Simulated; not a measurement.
# Mo4As4S4Ag, r2SCAN: a self-consistent calculation at fixed positions

Program: an electronic-structure code (development build), plane waves with its own PAW datasets. The cell is a crystal's, with a point defect. It was generated, and needn't be a real material.

## Input

Lengths are in Å, energies in eV and positions fractional. Keys for the starting density, mixing and convergence are left out.

```yaml
crystal:
  lattice:
    - [6.251431, 0.097572, 0.012713]
    - [0.096266, 6.117433, 0.074074]
    - [-2.30424, 0.033674, 5.694822]
  atoms:
    - { symbol: Mo, position: [0.306085, 0.983661, 0.305297] }
    - { symbol: Mo, position: [0.741366, 0.500448, 0.204762] }
    - { symbol: Mo, position: [0.735518, 0.031149, 0.70626] }
    - { symbol: Mo, position: [0.277456, 0.535499, 0.80253] }
    - { symbol: As, position: [0.138316, 0.117558, 0.865393] }
    - { symbol: As, position: [0.845877, 0.614038, 0.637892] }
    - { symbol: As, position: [0.850698, 0.867088, 0.122997] }
    - { symbol: As, position: [0.173561, 0.359541, 0.351952] }
    - { symbol: S, position: [0.669068, 0.121143, 0.358] }
    - { symbol: S, position: [0.35466, 0.638353, 0.198293] }
    - { symbol: S, position: [0.327227, 0.867196, 0.703112] }
    - { symbol: S, position: [0.66327, 0.371273, 0.783605] }
    - { symbol: Ag, position: [0.025454, 0.954248, 0.461585] }
kpoints:
  mp_grid: { grid: [3, 3, 3], shift: [0.0, 0.0, 0.5] }
magnetization:
  spin_polarized: false
scf:
  occupations: { method: fermi_dirac }
  lower_state_search: "off"
hamiltonian:
  pseudopotentials: { kind: paw }
  xc: r2scan
basis:
  ecutwfc: 500
```

## Result

- Free energy: -50549.9024 eV per cell, -3888.4540 eV per atom (its zero depends on the PAW datasets)
- Energy extrapolated to zero smearing: -50549.7328 eV per cell
- Valence electrons: 159
- k-points at the start of the run: 14
- Spin: not polarised

Electrons near each atom are the smooth valence density's integral over a sphere (radii in Å: Mo 1.40, As 1.40, S 1.32, Ag 1.40). The spheres may overlap, only waves up to 11 Å⁻¹ are summed, and the values aren't ionic charges.

| Atom | Electrons |
|---|---|
| Mo 1 | 13.19 |
| Mo 2 | 12.63 |
| Mo 3 | 13.30 |
| Mo 4 | 12.83 |
| As 5 | 14.39 |
| As 6 | 14.36 |
| As 7 | 14.87 |
| As 8 | 14.22 |
| S 9 | 5.99 |
| S 10 | 5.64 |
| S 11 | 6.28 |
| S 12 | 5.66 |
| Ag 13 | 19.60 |

Long-wave Fourier components of the smooth valence density, as its integral over the cell times exp(-iG·r), in electrons:

| h k l | d, Å | Re | Im |
|---|---|---|---|
| 0 1 0 | 6.114 | 16.8 | 6.20 |
| 1 0 0 | 5.797 | 28.8 | -1.84 |
| 0 0 1 | 5.698 | -16.3 | -2.78 |
| 1 0 -1 | 5.134 | -8.42 | 2.52 |
| 1 1 0 | 4.289 | 1.82 | 0.11 |
| 0 1 1 | 4.220 | -6.74 | -3.28 |
| 1 -1 0 | 4.129 | 26.8 | -6.86 |
| 0 1 -1 | 4.119 | -9.31 | 2.18 |
| 1 1 -1 | 3.955 | 8.61 | -6.79 |
| 1 -1 -1 | 3.909 | 13.6 | 13.8 |
| 1 0 1 | 3.467 | -12.4 | 1.10 |
| 2 0 -1 | 3.092 | -11.9 | 5.87 |
| 1 1 1 | 3.066 | -5.02 | 3.10 |
| 0 2 0 | 3.057 | 39.0 | 1.79 |

This state isn't known to be the ground state.
